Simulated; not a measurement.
# Li2Sn4, a composed functional: a self-consistent calculation at fixed positions

Program: an electronic-structure code (development build), plane waves with its own PAW datasets. The cell is a known structure type with other elements put in, at an estimated volume. It was generated, and needn't be a real material.

## Input

Lengths are in Å, energies in eV and positions fractional. Keys for the starting density, mixing and convergence are left out.

```yaml
crystal:
  lattice:
    - [0.0, 2.707784, 4.626382]
    - [0.0, -2.707784, 4.626382]
    - [4.77173, 2.707784, 0.0]
  atoms:
    - { symbol: Li, position: [0.0, 0.0, 0.0] }
    - { symbol: Li, position: [0.25, 0.25, 0.5] }
    - { symbol: Sn, position: [0.667, 0.333, 0.666] }
    - { symbol: Sn, position: [0.333, 0.667, 0.334] }
    - { symbol: Sn, position: [0.583, 0.917, 0.834] }
    - { symbol: Sn, position: [0.917, 0.583, 0.166] }
kpoints:
  mp_grid: { grid: [4, 4, 4], shift: [0.5, 0.5, 0.0] }
magnetization:
  spin_polarized: false
scf:
  occupations: { method: gaussian, width: 0.1515 }
  lower_state_search: "off"
hamiltonian:
  pseudopotentials: { kind: paw }
  xc: { exchange: pbe, correlation: lyp }
basis:
  ecutwfc: 420
```

## Result

- Free energy: -24490.4602 eV per cell, -4081.7434 eV per atom (its zero depends on the PAW datasets)
- Energy extrapolated to zero smearing: -24490.4468 eV per cell
- Valence electrons: 62
- k-points at the start of the run: 15
- Spin: not polarised

Electrons near each atom are the smooth valence density's integral over a sphere (radii in Å: Li 1.40, Sn 1.40). The spheres may overlap, only waves up to 11 Å⁻¹ are summed, and the values aren't ionic charges.

| Atom | Electrons |
|---|---|
| Li 1 | 2.80 |
| Li 2 | 2.80 |
| Sn 3 | 12.40 |
| Sn 4 | 12.40 |
| Sn 5 | 12.40 |
| Sn 6 | 12.40 |

Long-wave Fourier components of the smooth valence density, as its integral over the cell times exp(-iG·r), in electrons:

| h k l | d, Å | Re | Im |
|---|---|---|---|
| 1 0 0 | 4.197 | -8.05 | 8.05 |
| 0 1 0 | 4.197 | -8.05 | 8.05 |
| 0 1 -1 | 4.197 | -8.05 | -8.05 |
| 1 0 1 | 4.197 | -8.05 | -8.05 |
| 1 1 -1 | 3.321 | -14.0 | 0.00 |
| 1 1 1 | 3.321 | -14.0 | 0.00 |
| 1 0 -1 | 2.630 | 16.2 | 16.2 |
| 0 1 1 | 2.630 | 16.2 | 16.2 |
| 0 1 -2 | 2.630 | 16.2 | -16.2 |
| 1 0 2 | 2.630 | 16.2 | -16.2 |
| 1 2 0 | 2.580 | -5.40 | -5.40 |
| 1 2 -1 | 2.580 | -5.40 | 5.40 |
| 2 1 0 | 2.580 | -5.40 | -5.40 |
| 2 1 1 | 2.580 | -5.40 | 5.40 |

This state isn't known to be the ground state.
